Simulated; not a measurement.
# NbS2Na, PBE +U with spin-orbit coupling: a self-consistent calculation at fixed positions

Program: an electronic-structure code (development build), plane waves with its own PAW datasets. The cell is a known structure type with other elements put in, at an estimated volume. It was generated, and needn't be a real material.

## Input

Lengths are in Å, energies in eV and positions fractional. Keys for the starting density, mixing and convergence are left out.

```yaml
crystal:
  lattice:
    - [1.700243, 2.944906, 0.0]
    - [-1.700243, 2.944906, 0.0]
    - [0.0, -1.963267, 7.120765]
  atoms:
    - { symbol: Nb, position: [0.0, 0.0, 0.0], spin: 1, spin_axis: [0.5, 0.86603, 0.0] }
    - { symbol: S, position: [0.61, 0.61, 0.83] }
    - { symbol: Na, position: [0.83, 0.83, 0.49] }
    - { symbol: S, position: [0.4, 0.4, 0.2] }
kpoints:
  mp_grid: { grid: [6, 6, 3], shift: [0.0, 0.0, 0.0] }
magnetization:
  noncollinear: true
  spin_orbit: true
scf:
  occupations: { method: fermi_dirac }
hamiltonian:
  pseudopotentials: { kind: paw_fr }
  xc: pbe
  hubbard:
    projectors: all-electron-ortho-atomic
    sites: [{ species: Nb, l: d, u_eff: 2.33 }]
basis:
  ecutwfc: 420
```

## Result

- Free energy: -7844.2548 eV per cell, -1961.0637 eV per atom (its zero depends on the PAW datasets)
- Energy extrapolated to zero smearing: -7844.2328 eV per cell
- Valence electrons: 34
- k-points at the start of the run: 108
- Spin: spinor wavefunctions, with every site's spin moment under 0.01 μB

Electrons near each atom are the smooth valence density's integral over a sphere (radii in Å: Nb 1.40, S 1.32, Na 1.40). The spheres may overlap, only waves up to 11 Å⁻¹ are summed, and the values aren't ionic charges.

| Atom | Electrons |
|---|---|
| Nb 1 | 11.89 |
| S 2 | 5.83 |
| Na 3 | 8.28 |
| S 4 | 5.65 |

Eigenvalues of the Hubbard occupation matrices (spin and orbital together):

- Nb 1 4d: 0.38 0.38 0.40 0.40 0.44 0.44 0.46 0.46 0.48 0.50

Long-wave Fourier components of the smooth valence density, as the integral over the cell of the density times exp(-iG·r), in electrons:

| h k l | d, Å | Re | Im |
|---|---|---|---|
| 0 0 1 | 7.121 | 7.23 | -0.92 |
| 0 0 2 | 3.560 | 10.3 | 1.80 |
| 0 1 0 | 2.917 | 5.73 | 5.92 |
| 1 0 0 | 2.917 | 5.73 | 5.92 |
| 1 1 -1 | 2.917 | 5.73 | -5.92 |
| 0 1 -1 | 2.839 | 4.17 | -5.43 |
| 1 0 -1 | 2.839 | 4.17 | -5.43 |
| 1 1 0 | 2.839 | 4.17 | 5.43 |
| 0 1 1 | 2.579 | -0.39 | -5.20 |
| 1 0 1 | 2.579 | -0.39 | -5.20 |
| 1 1 -2 | 2.579 | -0.39 | 5.20 |
| 1 1 1 | 2.425 | 11.9 | -5.41 |
| 0 1 -2 | 2.425 | 11.9 | 5.41 |
| 1 0 -2 | 2.425 | 11.9 | 5.41 |

This state isn't known to be the ground state.
